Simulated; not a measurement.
# Ca4Ag4Ge4, a composed functional: a self-consistent calculation at fixed positions

Program: an electronic-structure code (development build), plane waves with its own PAW datasets. The cell is a known structure type with other elements put in, then strained and with its atoms displaced. It was generated, and needn't be a real material.

## Input

Lengths are in Å, energies in eV and positions fractional. Keys for the starting density, mixing and convergence are left out.

```yaml
crystal:
  lattice:
    - [7.754362, 0.261273, 0.257698]
    - [0.159163, 4.90621, 0.071992]
    - [0.291322, 0.133597, 9.048865]
  atoms:
    - { symbol: Ca, position: [0.141611, 0.266777, 0.092252] }
    - { symbol: Ca, position: [0.371985, 0.668539, 0.551289] }
    - { symbol: Ca, position: [0.674062, 0.311594, 0.412643] }
    - { symbol: Ca, position: [0.811946, 0.742175, 0.903731] }
    - { symbol: Ag, position: [0.993753, 0.288986, 0.663698] }
    - { symbol: Ag, position: [0.501028, 0.729131, 0.210673] }
    - { symbol: Ag, position: [0.513073, 0.236928, 0.839623] }
    - { symbol: Ag, position: [0.993724, 0.77622, 0.294168] }
    - { symbol: Ge, position: [0.276248, 0.221726, 0.41783] }
    - { symbol: Ge, position: [0.19918, 0.804835, 0.84684] }
    - { symbol: Ge, position: [0.776088, 0.224277, 0.141006] }
    - { symbol: Ge, position: [0.718443, 0.721335, 0.607737] }
kpoints:
  mp_grid: { grid: [3, 4, 2], shift: [0.5, 0.5, 0.0] }
magnetization:
  spin_polarized: false
scf:
  occupations: { method: fermi_dirac }
  lower_state_search: "off"
hamiltonian:
  pseudopotentials: { kind: paw }
  xc:
    exchange: { pbe: { weight: 1.0, kappa: 1.198, mu: 0.2663 } }
    correlation: pbesol
basis:
  ecutwfc: 420
```

## Result

- Free energy: -55226.3318 eV per cell, -4602.1943 eV per atom (its zero depends on the PAW datasets)
- Energy extrapolated to zero smearing: -55226.1562 eV per cell
- Valence electrons: 172
- k-points at the start of the run: 12
- Spin: not polarised

Electrons near each atom are the smooth valence density's integral over a sphere (radii in Å: Ca 1.40, Ag 1.40, Ge 1.40). The spheres may overlap, only waves up to 11 Å⁻¹ are summed, and the values aren't ionic charges.

| Atom | Electrons |
|---|---|
| Ca 1 | 8.39 |
| Ca 2 | 8.56 |
| Ca 3 | 8.58 |
| Ca 4 | 8.41 |
| Ag 5 | 17.87 |
| Ag 6 | 17.87 |
| Ag 7 | 17.83 |
| Ag 8 | 17.86 |
| Ge 9 | 12.74 |
| Ge 10 | 12.62 |
| Ge 11 | 12.80 |
| Ge 12 | 12.82 |

Long-wave Fourier components of the smooth valence density, as its integral over the cell times exp(-iG·r), in electrons:

| h k l | d, Å | Re | Im |
|---|---|---|---|
| 0 0 1 | 9.032 | -7.51 | -3.44 |
| 1 0 0 | 7.730 | 0.24 | 6.23 |
| 1 0 1 | 6.068 | -1.24 | 3.36 |
| 1 0 -1 | 5.696 | -6.19 | 2.16 |
| 0 1 0 | 4.897 | -3.92 | -0.76 |
| 0 0 2 | 4.516 | -24.5 | 1.50 |
| 0 1 1 | 4.353 | 21.1 | -3.92 |
| 1 1 0 | 4.263 | 2.93 | -7.02 |
| 0 1 -1 | 4.258 | -2.12 | 1.34 |
| 1 -1 0 | 4.021 | 5.38 | -3.84 |
| 1 0 2 | 4.013 | 15.2 | -15.5 |
| 1 1 1 | 3.945 | 10.6 | 2.12 |
| 2 0 0 | 3.865 | 8.53 | -4.59 |
| 1 0 -2 | 3.795 | -26.2 | 6.66 |

This state isn't known to be the ground state.
